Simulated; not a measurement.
# Am2O2Br2, a composed functional: a self-consistent calculation at fixed positions

Program: an electronic-structure code (development build), plane waves with its own PAW datasets. The cell is a known structure type with other elements put in, at an estimated volume. It was generated, and needn't be a real material.

## Input

Lengths are in Å, energies in eV and positions fractional. Keys for the starting density, mixing and convergence are left out.

```yaml
crystal:
  lattice:
    - [4.03805648, 0.0, 0.0]
    - [0.0, 4.03805648, 0.0]
    - [0.0, 0.0, 7.65893762]
  atoms:
    - { symbol: Am, position: [0.0, 0.5, 0.16], spin: 6.0 }
    - { symbol: Am, position: [0.5, 0.0, 0.84], spin: -6.0 }
    - { symbol: O, position: [0.0, 0.0, 0.0], spin: 0.0 }
    - { symbol: O, position: [0.5, 0.5, 0.0], spin: 0.0 }
    - { symbol: Br, position: [0.0, 0.5, 0.64], spin: 0.0 }
    - { symbol: Br, position: [0.5, 0.0, 0.36], spin: 0.0 }
kpoints:
  mp_grid: { grid: [5, 5, 3], shift: [0, 0, 0] }
magnetization:
  spin_polarized: true
scf:
  occupations: { method: fermi_dirac, width: 0.0178 }
hamiltonian:
  pseudopotentials: { kind: paw }
  xc:
    exchange: pbe
    correlation: pbe
    exx: { coeff: 0.316, omega: 0.312 }
basis:
  ecutwfc: 420
```

## Result

- Free energy: -37941.6732 eV per cell, -6323.6122 eV per atom (its zero depends on the PAW datasets)
- Energy extrapolated to zero smearing: -37941.6732 eV per cell
- Valence electrons: 60
- k-points at the start of the run: 12
- Spin: collinear
- Total spin moment of the cell: about 0.0 μB

Electrons near each atom are the smooth valence density's integral over a sphere (radii in Å: Am 1.40, O 0.95, Br 1.40). The spheres may overlap, only waves up to 11 Å⁻¹ are summed, and the values aren't ionic charges. The spin moments are the program's own, from other spheres that don't overlap.

| Atom | Electrons | Spin moment, μB |
|---|---|---|
| Am 1 | 14.23 | 5.47 |
| Am 2 | 14.23 | -5.47 |
| O 3 | 5.76 | 0.00 |
| O 4 | 5.76 | 0.00 |
| Br 5 | 6.15 | 0.01 |
| Br 6 | 6.15 | -0.01 |

Long-wave Fourier components of the smooth valence density, as the integral over the cell of the density times exp(-iG·r), in electrons:

| h k l | d, Å | Re | Im |
|---|---|---|---|
| 0 0 1 | 7.659 | 19.8 | 0.00 |
| 0 0 2 | 3.829 | -0.29 | 0.00 |
| 0 1 1 | 3.572 | 0.00 | 11.3 |
| 0 1 -1 | 3.572 | 0.00 | -11.3 |
| 1 0 1 | 3.572 | 0.00 | -11.3 |
| 1 0 -1 | 3.572 | 0.00 | 11.3 |
| 1 1 0 | 2.855 | -12.6 | 0.00 |
| 1 -1 0 | 2.855 | -12.6 | 0.00 |
| 0 1 2 | 2.779 | 0.00 | 19.2 |
| 0 1 -2 | 2.779 | 0.00 | -19.2 |
| 1 0 2 | 2.779 | 0.00 | -19.2 |
| 1 0 -2 | 2.779 | 0.00 | 19.2 |
| 1 1 1 | 2.675 | 3.25 | 0.00 |
| 1 1 -1 | 2.675 | 3.25 | 0.00 |

This state isn't known to be the ground state. An open f shell has many self-consistent states, and a run often ends in a higher one.
